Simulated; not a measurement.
# Pd2Sn2, r2SCAN: a self-consistent calculation at fixed positions

Program: an electronic-structure code (development build), plane waves with its own PAW datasets. The cell is a known structure type with other elements put in, at an estimated volume. It was generated, and needn't be a real material.

## Input

Lengths are in Å, energies in eV and positions fractional. Keys for the starting density, mixing and convergence are left out.

```yaml
crystal:
  lattice:
    - [2.096297, 3.630889, 0.0]
    - [-2.096297, 3.630889, 0.0]
    - [0.0, 0.0, 5.35688]
  atoms:
    - { symbol: Pd, position: [0.0, 0.0, 0.0] }
    - { symbol: Pd, position: [0.0, 0.0, 0.5] }
    - { symbol: Sn, position: [0.33333, 0.33334, 0.25] }
    - { symbol: Sn, position: [0.66666, 0.66667, 0.75] }
kpoints:
  mp_grid: { grid: [5, 5, 4], shift: [0.0, 0.0, 0.0] }
magnetization:
  spin_polarized: false
scf:
  occupations: { method: fermi_dirac, width: 0.0558 }
  lower_state_search: "off"
hamiltonian:
  pseudopotentials: { kind: paw }
  xc: r2scan
basis:
  ecutwfc: 500
```

## Result

- Free energy: -26050.6951 eV per cell, -6512.6738 eV per atom (its zero depends on the PAW datasets)
- Energy extrapolated to zero smearing: -26050.6846 eV per cell
- Valence electrons: 64
- k-points at the start of the run: 15
- Spin: not polarised

Electrons near each atom are the smooth valence density's integral over a sphere (radii in Å: Pd 1.40, Sn 1.40). The spheres may overlap, only waves up to 11 Å⁻¹ are summed, and the values aren't ionic charges.

| Atom | Electrons |
|---|---|
| Pd 1 | 17.47 |
| Pd 2 | 17.47 |
| Sn 3 | 12.24 |
| Sn 4 | 12.24 |

Long-wave Fourier components of the smooth valence density, as the integral over the cell of the density times exp(-iG·r), in electrons:

| h k l | d, Å | Re | Im |
|---|---|---|---|
| 0 1 0 | 3.631 | 17.2 | 0.00 |
| 1 0 0 | 3.631 | 17.2 | 0.00 |
| 1 1 0 | 3.631 | 17.2 | 0.00 |
| 0 1 1 | 3.006 | -14.1 | 0.00 |
| 0 1 -1 | 3.006 | 14.1 | 0.00 |
| 1 0 1 | 3.006 | -14.1 | 0.00 |
| 1 0 -1 | 3.006 | 14.1 | 0.00 |
| 1 1 1 | 3.006 | 14.1 | 0.00 |
| 1 1 -1 | 3.006 | -14.1 | 0.00 |
| 0 0 2 | 2.678 | 6.43 | 0.00 |
| 0 1 2 | 2.155 | 22.2 | 0.00 |
| 0 1 -2 | 2.155 | 22.2 | 0.00 |
| 1 0 2 | 2.155 | 22.2 | 0.00 |
| 1 0 -2 | 2.155 | 22.2 | 0.00 |

This state isn't known to be the ground state.
